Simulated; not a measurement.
# Pd4Te4S4, PBE: a self-consistent calculation at fixed positions

Program: an electronic-structure code (development build), plane waves with its own PAW datasets. The cell is a known structure type with other elements put in, then strained and with its atoms displaced. It was generated, and needn't be a real material.

## Input

Lengths are in Å, energies in eV and positions fractional. Keys for the starting density, mixing and convergence are left out.

```yaml
crystal:
  lattice:
    - [0.004392, 4.950542, 4.951564]
    - [4.950657, -0.003488, 4.959444]
    - [4.94089, 4.948654, 0.00628]
  atoms:
    - { symbol: Pd, position: [0.092504, 0.108214, 0.091204] }
    - { symbol: Pd, position: [0.091651, 0.09064, 0.71107] }
    - { symbol: Pd, position: [0.70879, 0.096422, 0.100345] }
    - { symbol: Pd, position: [0.102205, 0.690718, 0.111858] }
    - { symbol: Te, position: [0.370965, 0.381423, 0.362518] }
    - { symbol: Te, position: [0.38355, 0.366622, 0.876346] }
    - { symbol: Te, position: [0.885774, 0.382111, 0.362846] }
    - { symbol: Te, position: [0.370869, 0.877718, 0.37196] }
    - { symbol: S, position: [0.879737, 0.871859, 0.862722] }
    - { symbol: S, position: [0.852243, 0.876186, 0.397912] }
    - { symbol: S, position: [0.391521, 0.86934, 0.877392] }
    - { symbol: S, position: [0.86691, 0.401528, 0.862986] }
kpoints:
  mp_grid: { grid: [3, 3, 3], shift: [0.0, 0.0, 0.0] }
magnetization:
  spin_polarized: false
scf:
  occupations: { method: fermi_dirac }
  lower_state_search: "off"
hamiltonian:
  pseudopotentials: { kind: paw }
  xc: pbe
basis:
  ecutwfc: 420
```

## Result

- Free energy: -59418.2800 eV per cell, -4951.5233 eV per atom (its zero depends on the PAW datasets)
- Energy extrapolated to zero smearing: -59418.1654 eV per cell
- Valence electrons: 160
- k-points at the start of the run: 14
- Spin: not polarised

Electrons near each atom are the smooth valence density's integral over a sphere (radii in Å: Pd 1.40, Te 1.40, S 1.32). The spheres may overlap, only waves up to 11 Å⁻¹ are summed, and the values aren't ionic charges.

| Atom | Electrons |
|---|---|
| Pd 1 | 17.72 |
| Pd 2 | 17.77 |
| Pd 3 | 17.77 |
| Pd 4 | 17.73 |
| Te 5 | 14.03 |
| Te 6 | 14.00 |
| Te 7 | 14.03 |
| Te 8 | 13.98 |
| S 9 | 5.52 |
| S 10 | 5.43 |
| S 11 | 5.41 |
| S 12 | 5.40 |

Long-wave Fourier components of the smooth valence density, as its integral over the cell times exp(-iG·r), in electrons:

| h k l | d, Å | Re | Im |
|---|---|---|---|
| 0 1 0 | 5.723 | 19.6 | -24.0 |
| 1 1 1 | 5.718 | 22.1 | 24.6 |
| 1 0 0 | 5.711 | 22.3 | -23.4 |
| 0 0 1 | 5.708 | 22.7 | -25.6 |
| 1 1 0 | 4.952 | 17.5 | 0.70 |
| 1 0 1 | 4.951 | 16.0 | -0.26 |
| 0 1 1 | 4.944 | 17.4 | 0.04 |
| 1 2 1 | 3.504 | 4.70 | 0.28 |
| 0 1 -1 | 3.502 | 5.00 | -6.26 |
| 2 1 1 | 3.501 | 6.46 | 1.58 |
| 1 -1 0 | 3.500 | 4.99 | 2.21 |
| 1 1 2 | 3.497 | 6.05 | -3.17 |
| 1 0 -1 | 3.494 | 6.54 | 0.45 |
| 1 2 0 | 2.989 | 2.82 | -25.2 |

This state isn't known to be the ground state.
